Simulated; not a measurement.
# Si3O6, PBE0: a self-consistent calculation at fixed positions

Program: an electronic-structure code (development build), plane waves with its own PAW datasets. The cell matches entry 5000035 of the Crystallography Open Database, at 1.000 times its volume per atom.

## Input

Lengths are in Å, energies in eV and positions fractional. Keys for the starting density, mixing and convergence are left out.

```yaml
crystal:
  lattice:
    - [2.455944, 4.253824, 0.0]
    - [-2.455954, 4.253824, 0.0]
    - [0.0, 0.0, 5.403309]
  atoms:
    - { symbol: Si, position: [0.4701, 0.5299, 0.6667] }
    - { symbol: Si, position: [0.0, 0.4701, 0.33337] }
    - { symbol: Si, position: [0.5299, 0.0, 3.0e-05] }
    - { symbol: O, position: [0.4139, 0.8535, 0.7856] }
    - { symbol: O, position: [0.7326, 0.4139, 0.45227] }
    - { symbol: O, position: [0.8535, 0.7326, 0.11893] }
    - { symbol: O, position: [0.2674, 0.1465, 0.2144] }
    - { symbol: O, position: [0.1465, 0.5861, 0.54773] }
    - { symbol: O, position: [0.5861, 0.2674, 0.88107] }
kpoints:
  mp_grid: { grid: [3, 3, 2], shift: [0, 0, 0] }
magnetization:
  spin_polarized: false
scf:
  occupations: { method: gaussian, width: 0.0119 }
hamiltonian:
  pseudopotentials: { kind: paw }
  xc: pbe0
basis:
  ecutwfc: 420
```

## Result

The hybrid ran on the mesh above. Its free energy and density were then corrected to a 4×4×4 mesh, by adding the change that a PBE run showed between the two meshes.

- Free energy: -5324.2982 eV per cell, -591.5887 eV per atom (its zero depends on the PAW datasets)
- Valence electrons: 48
- k-points at the start of the run: 6
- Spin: not polarised

Electrons near each atom are the smooth valence density's integral over a sphere (radii in Å: Si 1.40, O 0.95). The spheres may overlap, only waves up to 11 Å⁻¹ are summed, and the values aren't ionic charges.

| Atom | Electrons |
|---|---|
| Si 1 | 7.49 |
| Si 2 | 7.49 |
| Si 3 | 7.49 |
| O 4 | 6.03 |
| O 5 | 6.03 |
| O 6 | 6.03 |
| O 7 | 6.03 |
| O 8 | 6.03 |
| O 9 | 6.03 |

Long-wave Fourier components of the smooth valence density, as its integral over the cell times exp(-iG·r), in electrons:

| h k l | d, Å | Re | Im |
|---|---|---|---|
| 1 0 0 | 4.254 | -5.51 | 0.00 |
| 0 1 0 | 4.254 | -5.51 | 0.00 |
| 1 1 0 | 4.254 | -5.51 | 0.00 |
| 0 1 1 | 3.342 | 7.92 | 0.00 |
| 0 1 -1 | 3.342 | 13.5 | 0.00 |
| 1 0 1 | 3.342 | -3.96 | -6.86 |
| 1 0 -1 | 3.342 | -6.77 | 11.7 |
| 1 1 1 | 3.342 | -6.77 | 11.7 |
| 1 1 -1 | 3.342 | -3.96 | -6.86 |
| 1 -1 0 | 2.456 | -5.17 | -9.34 |
| 1 2 0 | 2.456 | -5.17 | -9.34 |
| 2 1 0 | 2.456 | -5.17 | 9.34 |
| 0 1 2 | 2.281 | -1.83 | 0.00 |
| 0 1 -2 | 2.281 | -15.6 | 0.00 |

This state isn't known to be the ground state.
